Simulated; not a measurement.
# Ti2O4, PBE: a self-consistent calculation at fixed positions

Program: an electronic-structure code (development build), plane waves with its own PAW datasets. The cell matches entry 1530151 of the Crystallography Open Database, at 1.000 times its volume per atom.

## Input

Lengths are in Å, energies in eV and positions fractional. Keys for the starting density, mixing and convergence are left out.

```yaml
crystal:
  lattice:
    - [-1.89, 1.89, 4.755]
    - [1.89, -1.89, 4.755]
    - [1.89, 1.89, -4.755]
  atoms:
    - { symbol: Ti, position: [0.0, 0.0, 0.0] }
    - { symbol: Ti, position: [0.75, 0.25, 0.5] }
    - { symbol: O, position: [0.1775, 0.1775, 0.0] }
    - { symbol: O, position: [0.9275, 0.4275, 0.5] }
    - { symbol: O, position: [0.5725, 0.0725, 0.5] }
    - { symbol: O, position: [0.8225, 0.8225, 0.0] }
kpoints:
  mp_grid: { grid: [5, 5, 7], shift: [0.0, 0.0, 0.0] }
magnetization:
  spin_polarized: false
scf:
  occupations: { method: methfessel_paxton, width: 0.0367 }
  lower_state_search: "off"
hamiltonian:
  pseudopotentials: { kind: paw }
  xc: pbe
basis:
  ecutwfc: 420
```

## Result

- Free energy: -7272.8306 eV per cell, -1212.1384 eV per atom (its zero depends on the PAW datasets)
- Energy extrapolated to zero smearing: -7272.8306 eV per cell
- Valence electrons: 48
- k-points at the start of the run: 54
- Spin: not polarised

Electrons near each atom are the smooth valence density's integral over a sphere (radii in Å: Ti 1.40, O 0.95). The spheres may overlap, only waves up to 11 Å⁻¹ are summed, and the values aren't ionic charges.

| Atom | Electrons |
|---|---|
| Ti 1 | 13.05 |
| Ti 2 | 13.05 |
| O 3 | 5.91 |
| O 4 | 5.91 |
| O 5 | 5.91 |
| O 6 | 5.91 |

Long-wave Fourier components of the smooth valence density, as its integral over the cell times exp(-iG·r), in electrons:

| h k l | d, Å | Re | Im |
|---|---|---|---|
| 1 0 -1 | 3.513 | 12.3 | -12.3 |
| 0 1 0 | 3.513 | 12.3 | -12.3 |
| 0 1 -1 | 3.513 | 12.3 | 12.3 |
| 1 0 0 | 3.513 | 12.3 | 12.3 |
| 2 1 -2 | 2.429 | -1.59 | -1.59 |
| 1 2 -2 | 2.429 | -1.59 | 1.59 |
| 1 2 -1 | 2.429 | -1.59 | -1.59 |
| 2 1 -1 | 2.429 | -1.59 | 1.59 |
| 2 2 -2 | 2.377 | 7.82 | 0.00 |
| 2 0 -1 | 2.330 | 2.50 | 0.00 |
| 0 2 -1 | 2.330 | 2.50 | 0.00 |
| 1 1 0 | 2.330 | 2.50 | 0.00 |
| 1 1 -2 | 2.330 | 2.50 | 0.00 |
| 1 -1 1 | 1.890 | 20.5 | 0.00 |

This state isn't known to be the ground state.
